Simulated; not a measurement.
# Lu2P4, PBE: a self-consistent calculation at fixed positions

Program: an electronic-structure code (development build), plane waves with its own PAW datasets. The cell is disordered. It was generated, and needn't be a real material.

## Input

Lengths are in Å, energies in eV and positions fractional. Keys for the starting density, mixing and convergence are left out.

```yaml
crystal:
  lattice:
    - [5.472862, -0.233527, 0.557451]
    - [-0.634123, 4.34969, 0.070213]
    - [1.011348, 0.236505, 5.213476]
  atoms:
    - { symbol: Lu, position: [0.684329, 0.771331, 0.184828] }
    - { symbol: Lu, position: [0.209147, 0.306913, 0.652617] }
    - { symbol: P, position: [0.410523, 0.213172, 0.072568] }
    - { symbol: P, position: [0.746637, 0.567291, 0.671603] }
    - { symbol: P, position: [0.679953, 0.051382, 0.696795] }
    - { symbol: P, position: [0.128712, 0.799364, 0.351086] }
kpoints:
  mp_grid: { grid: [4, 4, 4], shift: [0.5, 0.0, 0.0] }
magnetization:
  spin_polarized: false
scf:
  occupations: { method: fermi_dirac }
  lower_state_search: "off"
hamiltonian:
  pseudopotentials: { kind: paw }
  xc: pbe
basis:
  ecutwfc: 420
```

## Result

- Free energy: -32490.3157 eV per cell, -5415.0526 eV per atom (its zero depends on the PAW datasets)
- Energy extrapolated to zero smearing: -32490.2650 eV per cell
- Valence electrons: 70
- k-points at the start of the run: 32
- Spin: not polarised

Electrons near each atom are the smooth valence density's integral over a sphere (radii in Å: Lu 1.40, P 1.39). The spheres may overlap, only waves up to 11 Å⁻¹ are summed, and the values aren't ionic charges.

| Atom | Electrons |
|---|---|
| Lu 1 | 22.94 |
| Lu 2 | 22.87 |
| P 3 | 4.72 |
| P 4 | 5.01 |
| P 5 | 4.92 |
| P 6 | 4.72 |

Long-wave Fourier components of the smooth valence density, as its integral over the cell times exp(-iG·r), in electrons:

| h k l | d, Å | Re | Im |
|---|---|---|---|
| 1 0 0 | 5.167 | -5.31 | 1.17 |
| 0 0 1 | 5.072 | -5.53 | -0.18 |
| 1 0 1 | 4.319 | 15.9 | 26.0 |
| 0 1 0 | 4.304 | -2.64 | 1.36 |
| 1 -1 0 | 3.693 | 30.9 | 15.8 |
| 0 1 1 | 3.438 | 36.6 | 5.60 |
| 1 -1 1 | 3.199 | -3.00 | -4.59 |
| 1 0 -1 | 3.178 | -31.2 | 5.70 |
| 0 1 -1 | 3.145 | -25.4 | 21.0 |
| 1 1 0 | 3.021 | -34.2 | -0.81 |
| 1 1 1 | 2.918 | -3.18 | -2.34 |
| 1 -1 -1 | 2.810 | 0.25 | -0.34 |
| 2 0 1 | 2.642 | 0.97 | -1.59 |
| 1 0 2 | 2.604 | 0.59 | -3.59 |

This state isn't known to be the ground state.
